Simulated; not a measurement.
# B2Sn4Rh6, r2SCAN: a self-consistent calculation at fixed positions

Program: an electronic-structure code (development build), plane waves with its own PAW datasets. The cell is a crystal's, with a point defect. It was generated, and needn't be a real material.

## Input

Lengths are in Å, energies in eV and positions fractional. Keys for the starting density, mixing and convergence are left out.

```yaml
crystal:
  lattice:
    - [3.22907, 5.729109, 0.022637]
    - [-3.364405, 5.807245, 0.100418]
    - [-0.066202, 0.060469, 5.592137]
  atoms:
    - { symbol: B, position: [0.998748, 0.99771, 0.513508] }
    - { symbol: Sn, position: [0.605554, 0.397313, 0.99428] }
    - { symbol: Sn, position: [0.401565, 0.996721, 0.998222] }
    - { symbol: B, position: [0.992765, 0.00753, 0.001322] }
    - { symbol: Sn, position: [0.335693, 0.33035, 0.494005] }
    - { symbol: Sn, position: [0.666455, 0.664925, 0.491235] }
    - { symbol: Rh, position: [0.255088, 0.747189, 0.25915] }
    - { symbol: Rh, position: [0.741846, 0.00083, 0.73822] }
    - { symbol: Rh, position: [0.00318, 0.259121, 0.253433] }
    - { symbol: Rh, position: [0.252173, 0.750432, 0.735677] }
    - { symbol: Rh, position: [0.745668, 7.8e-05, 0.25084] }
    - { symbol: Rh, position: [0.012405, 0.253694, 0.753145] }
kpoints:
  mp_grid: { grid: [3, 3, 3], shift: [0.5, 0.5, 0.5] }
magnetization:
  spin_polarized: false
scf:
  occupations: { method: fermi_dirac }
  lower_state_search: "off"
hamiltonian:
  pseudopotentials: { kind: paw }
  xc: r2scan
basis:
  ecutwfc: 500
```

## Result

- Free energy: -62962.6241 eV per cell, -5246.8853 eV per atom (its zero depends on the PAW datasets)
- Energy extrapolated to zero smearing: -62962.5494 eV per cell
- Valence electrons: 164
- k-points at the start of the run: 14
- Spin: not polarised

Electrons near each atom are the smooth valence density's integral over a sphere (radii in Å: B 1.15, Sn 1.40, Rh 1.40). The spheres may overlap, only waves up to 11 Å⁻¹ are summed, and the values aren't ionic charges.

| Atom | Electrons |
|---|---|
| B 1 | 3.07 |
| Sn 2 | 12.35 |
| Sn 3 | 12.39 |
| B 4 | 2.99 |
| Sn 5 | 12.20 |
| Sn 6 | 12.18 |
| Rh 7 | 16.42 |
| Rh 8 | 16.47 |
| Rh 9 | 16.38 |
| Rh 10 | 16.47 |
| Rh 11 | 16.46 |
| Rh 12 | 16.45 |

Long-wave Fourier components of the smooth valence density, as its integral over the cell times exp(-iG·r), in electrons:

| h k l | d, Å | Re | Im |
|---|---|---|---|
| 0 1 0 | 5.780 | 23.8 | -7.10 |
| 1 1 0 | 5.766 | 21.4 | -7.59 |
| 1 0 0 | 5.666 | 1.96 | -0.85 |
| 0 0 1 | 5.590 | -3.35 | -0.42 |
| 0 1 1 | 4.082 | 11.4 | -6.54 |
| 1 1 1 | 4.056 | 9.95 | -6.78 |
| 1 0 -1 | 3.999 | -6.51 | 1.10 |
| 1 1 -1 | 3.972 | 9.91 | -7.26 |
| 1 0 1 | 3.960 | -4.93 | 1.37 |
| 0 1 -1 | 3.958 | 10.3 | -8.64 |
| 1 2 0 | 3.354 | -17.1 | 39.4 |
| 1 -1 0 | 3.295 | -8.36 | 33.1 |
| 2 1 0 | 3.288 | -10.7 | -33.6 |
| 1 2 1 | 2.916 | -28.1 | -13.2 |

This state isn't known to be the ground state.
